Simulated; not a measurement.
# Cu4La2, r2SCAN: a self-consistent calculation at fixed positions

Program: an electronic-structure code (development build), plane waves with its own PAW datasets. The cell is strained, with displaced atoms. It was generated, and needn't be a real material.

## Input

Lengths are in Å, energies in eV and positions fractional. Keys for the starting density, mixing and convergence are left out.

```yaml
crystal:
  lattice:
    - [4.190116, 0.043331, 0.08217]
    - [-1.985554, 3.624545, 3.699502]
    - [2.129511, -3.798386, 3.953537]
  atoms:
    - { symbol: Cu, position: [0.302098, 0.097893, 0.433427] }
    - { symbol: Cu, position: [0.356105, 0.600045, 0.915389] }
    - { symbol: Cu, position: [0.687588, 0.39905, 0.080847] }
    - { symbol: Cu, position: [0.661955, 0.908638, 0.551855] }
    - { symbol: La, position: [0.99846, 0.027508, 0.971457] }
    - { symbol: La, position: [0.983227, 0.489159, 0.460862] }
kpoints:
  mp_grid: { grid: [5, 4, 4], shift: [0.0, 0.5, 0.5] }
magnetization:
  spin_polarized: false
scf:
  occupations: { method: fermi_dirac }
  lower_state_search: "off"
hamiltonian:
  pseudopotentials: { kind: paw }
  xc: r2scan
basis:
  ecutwfc: 500
```

## Result

- Free energy: -39055.0389 eV per cell, -6509.1732 eV per atom (its zero depends on the PAW datasets)
- Energy extrapolated to zero smearing: -39054.9812 eV per cell
- Valence electrons: 98
- k-points at the start of the run: 40
- Spin: not polarised

Electrons near each atom are the smooth valence density's integral over a sphere (radii in Å: Cu 1.40, La 1.40). The spheres may overlap, only waves up to 11 Å⁻¹ are summed, and the values aren't ionic charges.

| Atom | Electrons |
|---|---|
| Cu 1 | 18.71 |
| Cu 2 | 18.61 |
| Cu 3 | 18.69 |
| Cu 4 | 18.66 |
| La 5 | 8.26 |
| La 6 | 8.22 |

Long-wave Fourier components of the smooth valence density, as its integral over the cell times exp(-iG·r), in electrons:

| h k l | d, Å | Re | Im |
|---|---|---|---|
| 0 0 1 | 5.466 | -2.08 | -1.65 |
| 0 1 0 | 5.219 | 0.63 | -2.50 |
| 0 1 1 | 3.821 | -52.2 | 0.53 |
| 1 0 1 | 3.734 | 2.09 | -0.48 |
| 0 1 -1 | 3.730 | -20.4 | -1.54 |
| 1 0 0 | 3.686 | -18.5 | 1.29 |
| 1 -1 1 | 3.618 | -23.8 | 2.88 |
| 1 -1 0 | 3.613 | 1.53 | 1.86 |
| 0 0 2 | 2.733 | 40.6 | 4.94 |
| 1 0 2 | 2.704 | 27.3 | 3.13 |
| 1 1 1 | 2.668 | 39.2 | 1.66 |
| 1 0 -1 | 2.649 | -3.67 | 4.74 |
| 1 -1 2 | 2.643 | -3.86 | 7.75 |
| 1 -1 -1 | 2.638 | 22.9 | -1.81 |

This state isn't known to be the ground state.
